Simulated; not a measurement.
# H6Er2O6, PBEsol: a self-consistent calculation at fixed positions

Program: an electronic-structure code (development build), plane waves with its own PAW datasets. The cell is a slab in vacuum. It was generated, and needn't be a real material.

## Input

Lengths are in Å, energies in eV and positions fractional. Keys for the starting density, mixing and convergence are left out.

```yaml
crystal:
  lattice:
    - [3.462372, 0.0, 0.0]
    - [-0.101653, 6.052323, 0.0]
    - [0.0, 0.0, 22.02704248]
  atoms:
    - { symbol: H, position: [0.254119, 0.225118, 0.3858893] }
    - { symbol: H, position: [0.747664, 0.024933, 0.41149962] }
    - { symbol: H, position: [0.20118, 0.332774, 0.61306092] }
    - { symbol: H, position: [0.723751, 0.367868, 0.55935518] }
    - { symbol: H, position: [0.216685, 0.558224, 0.5373668] }
    - { symbol: H, position: [0.739078, 0.714568, 0.57033511] }
    - { symbol: Er, position: [0.243344, 0.044769, 0.51344783] }
    - { symbol: Er, position: [0.734297, 0.555588, 0.43371186] }
    - { symbol: O, position: [0.244389, 0.288673, 0.4302377] }
    - { symbol: O, position: [0.742188, 0.933909, 0.44773506] }
    - { symbol: O, position: [0.224026, 0.173823, 0.6141107] }
    - { symbol: O, position: [0.717306, 0.296492, 0.51928931] }
    - { symbol: O, position: [0.243173, 0.655043, 0.5007963] }
    - { symbol: O, position: [0.723583, 0.888603, 0.57356859] }
kpoints:
  mp_grid: { grid: [5, 3, 1], shift: [0.0, 0.5, 0.0] }
magnetization:
  spin_polarized: false
scf:
  occupations: { method: cold, width: 0.0595 }
  lower_state_search: "off"
hamiltonian:
  pseudopotentials: { kind: paw }
  xc: pbesol
efield:
  axis: 3
  dipole_correction: true
basis:
  ecutwfc: 420
```

## Result

- Free energy: -27407.6714 eV per cell, -1957.6908 eV per atom (its zero depends on the PAW datasets)
- Energy extrapolated to zero smearing: -27407.6791 eV per cell
- Valence electrons: 86
- k-points at the start of the run: 8
- Spin: not polarised

Electrons near each atom are the smooth valence density's integral over a sphere (radii in Å: H 0.66, Er 1.40, O 0.95). The spheres may overlap, only waves up to 11 Å⁻¹ are summed, and the values aren't ionic charges.

| Atom | Electrons |
|---|---|
| H 1 | 0.88 |
| H 2 | 1.06 |
| H 3 | 1.07 |
| H 4 | 1.01 |
| H 5 | 0.97 |
| H 6 | 0.86 |
| Er 7 | 20.10 |
| Er 8 | 20.08 |
| O 9 | 5.76 |
| O 10 | 5.85 |
| O 11 | 5.64 |
| O 12 | 5.83 |
| O 13 | 5.81 |
| O 14 | 5.64 |

Long-wave Fourier components of the smooth valence density, as its integral over the cell times exp(-iG·r), in electrons:

| h k l | d, Å | Re | Im |
|---|---|---|---|
| 0 0 1 | 22.027 | -79.5 | -3.47 |
| 0 0 2 | 11.014 | 62.3 | 7.13 |
| 0 0 3 | 7.342 | -39.8 | -10.6 |
| 0 1 0 | 6.052 | 5.68 | -5.25 |
| 0 1 1 | 5.836 | -2.33 | 14.2 |
| 0 1 -1 | 5.836 | -9.34 | -5.98 |
| 0 0 4 | 5.507 | 18.6 | 12.6 |
| 0 1 2 | 5.304 | 0.88 | -19.1 |
| 0 1 -2 | 5.304 | 12.0 | 16.1 |
| 0 1 3 | 4.670 | -2.20 | 20.2 |
| 0 1 -3 | 4.670 | -13.4 | -21.8 |
| 0 0 5 | 4.405 | -3.09 | -11.7 |
| 0 1 4 | 4.073 | 5.77 | -18.9 |
| 0 1 -4 | 4.073 | 14.3 | 21.1 |

This state isn't known to be the ground state.
